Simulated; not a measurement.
# Te2OsSc6, HSE06: a self-consistent calculation at fixed positions

Program: an electronic-structure code (development build), plane waves with its own PAW datasets. The cell matches entry 4344168 of the Crystallography Open Database, at 0.999 times its volume per atom.

## Input

Lengths are in Å, energies in eV and positions fractional. Keys for the starting density, mixing and convergence are left out.

```yaml
crystal:
  lattice:
    - [7.624494, 0.0, 0.0]
    - [-3.812247, 6.60301, 0.0]
    - [0.0, 0.0, 3.862731]
  atoms:
    - { symbol: Te, position: [0.3333, 0.6667, 0.0] }
    - { symbol: Te, position: [0.6667, 0.3333, 0.0] }
    - { symbol: Os, position: [0.0, 0.0, 0.5] }
    - { symbol: Sc, position: [0.6126, 0.0, 0.5] }
    - { symbol: Sc, position: [0.3874, 0.3874, 0.5] }
    - { symbol: Sc, position: [0.0, 0.6126, 0.5] }
    - { symbol: Sc, position: [0.2386, 0.0, 0.0] }
    - { symbol: Sc, position: [0.7614, 0.7614, 0.0] }
    - { symbol: Sc, position: [0.0, 0.2386, 0.0] }
kpoints:
  mp_grid: { grid: [2, 2, 3], shift: [0, 0, 0] }
magnetization:
  spin_polarized: false
scf:
  occupations: { method: fermi_dirac }
hamiltonian:
  pseudopotentials: { kind: paw }
  xc: hse06
basis:
  ecutwfc: 420
```

## Result

The hybrid ran on the mesh above. Its free energy and density were then corrected to a 3×3×5 mesh, by adding the change that a PBE run showed between the two meshes.

- Free energy: -38177.3044 eV per cell, -4241.9227 eV per atom (its zero depends on the PAW datasets)
- Valence electrons: 114
- k-points at the start of the run: 6
- Spin: not polarised

Electrons near each atom are the smooth valence density's integral over a sphere (radii in Å: Te 1.40, Os 1.40, Sc 1.40). The spheres may overlap, only waves up to 11 Å⁻¹ are summed, and the values aren't ionic charges.

| Atom | Electrons |
|---|---|
| Te 1 | 14.31 |
| Te 2 | 14.31 |
| Os 3 | 15.04 |
| Sc 4 | 9.45 |
| Sc 5 | 9.45 |
| Sc 6 | 9.45 |
| Sc 7 | 9.67 |
| Sc 8 | 9.67 |
| Sc 9 | 9.67 |

Long-wave Fourier components of the smooth valence density, as its integral over the cell times exp(-iG·r), in electrons:

| h k l | d, Å | Re | Im |
|---|---|---|---|
| 0 1 0 | 6.603 | 6.26 | 0.00 |
| 1 0 0 | 6.603 | 6.26 | 0.00 |
| 1 -1 0 | 6.603 | 6.24 | 0.00 |
| 0 0 1 | 3.863 | 11.2 | 0.00 |
| 1 1 0 | 3.812 | 17.0 | 3.24 |
| 2 -1 0 | 3.812 | 17.0 | -3.24 |
| 1 -2 0 | 3.812 | 17.0 | 3.24 |
| 0 1 1 | 3.334 | -8.96 | 0.00 |
| 0 1 -1 | 3.334 | -8.96 | 0.00 |
| 1 0 1 | 3.334 | -8.96 | 0.00 |
| 1 0 -1 | 3.334 | -8.96 | 0.00 |
| 1 -1 1 | 3.334 | -8.98 | 0.00 |
| 1 -1 -1 | 3.334 | -8.98 | 0.00 |
| 0 2 0 | 3.301 | 1.90 | 0.00 |

This state isn't known to be the ground state.
